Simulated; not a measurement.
# Br6Rh2, r2SCAN: a self-consistent calculation at fixed positions

Program: an electronic-structure code (development build), plane waves with its own PAW datasets. The cell is a known structure type with other elements put in, then strained and with its atoms displaced. It was generated, and needn't be a real material.

## Input

Lengths are in Å, energies in eV and positions fractional. Keys for the starting density, mixing and convergence are left out.

```yaml
crystal:
  lattice:
    - [6.421953, -0.020102, -0.011943]
    - [3.228494, -5.62621, -0.010413]
    - [2.083422, -0.011345, -6.129523]
  atoms:
    - { symbol: Br, position: [0.426271, 0.650022, 0.203141] }
    - { symbol: Br, position: [0.91111, 0.686702, 0.768684] }
    - { symbol: Br, position: [0.575409, 0.317344, 0.775171] }
    - { symbol: Br, position: [0.085554, 0.341607, 0.236557] }
    - { symbol: Rh, position: [0.134704, 0.697284, 0.97737] }
    - { symbol: Rh, position: [0.847136, 0.312207, 0.998658] }
    - { symbol: Br, position: [0.214724, 0.015888, 0.7954] }
    - { symbol: Br, position: [0.746901, 0.012412, 0.215905] }
kpoints:
  mp_grid: { grid: [4, 3, 3], shift: [0.5, 0.5, 0.5] }
magnetization:
  spin_polarized: false
scf:
  occupations: { method: gaussian, width: 0.179 }
  lower_state_search: "off"
hamiltonian:
  pseudopotentials: { kind: paw }
  xc: r2scan
basis:
  ecutwfc: 500
```

## Result

- Free energy: -29591.0636 eV per cell, -3698.8830 eV per atom (its zero depends on the PAW datasets)
- Energy extrapolated to zero smearing: -29591.0636 eV per cell
- Valence electrons: 76
- k-points at the start of the run: 18
- Spin: not polarised

Electrons near each atom are the smooth valence density's integral over a sphere (radii in Å: Br 1.40, Rh 1.40). The spheres may overlap, only waves up to 11 Å⁻¹ are summed, and the values aren't ionic charges.

| Atom | Electrons |
|---|---|
| Br 1 | 6.08 |
| Br 2 | 6.17 |
| Br 3 | 6.02 |
| Br 4 | 6.02 |
| Rh 5 | 16.23 |
| Rh 6 | 16.21 |
| Br 7 | 6.27 |
| Br 8 | 6.11 |

Long-wave Fourier components of the smooth valence density, as the integral over the cell of the density times exp(-iG·r), in electrons:

| h k l | d, Å | Re | Im |
|---|---|---|---|
| 0 0 1 | 6.126 | 36.1 | 2.26 |
| 0 1 0 | 5.616 | -10.0 | -0.76 |
| 1 1 0 | 5.357 | 15.6 | 1.97 |
| 1 0 0 | 5.332 | 18.4 | 1.27 |
| 1 1 1 | 4.763 | 13.0 | 1.27 |
| 1 0 1 | 4.742 | 17.3 | 2.89 |
| 0 1 1 | 4.143 | -10.2 | 1.18 |
| 0 1 -1 | 4.136 | -6.39 | -0.15 |
| 1 1 -1 | 3.559 | 15.1 | -1.17 |
| 1 0 -1 | 3.554 | 12.8 | -1.35 |
| 1 2 0 | 3.195 | -21.5 | 0.11 |
| 1 -1 0 | 3.180 | -19.7 | -1.72 |
| 2 1 1 | 3.159 | 19.9 | 3.33 |
| 1 1 2 | 3.063 | 9.35 | -0.40 |

This state isn't known to be the ground state.
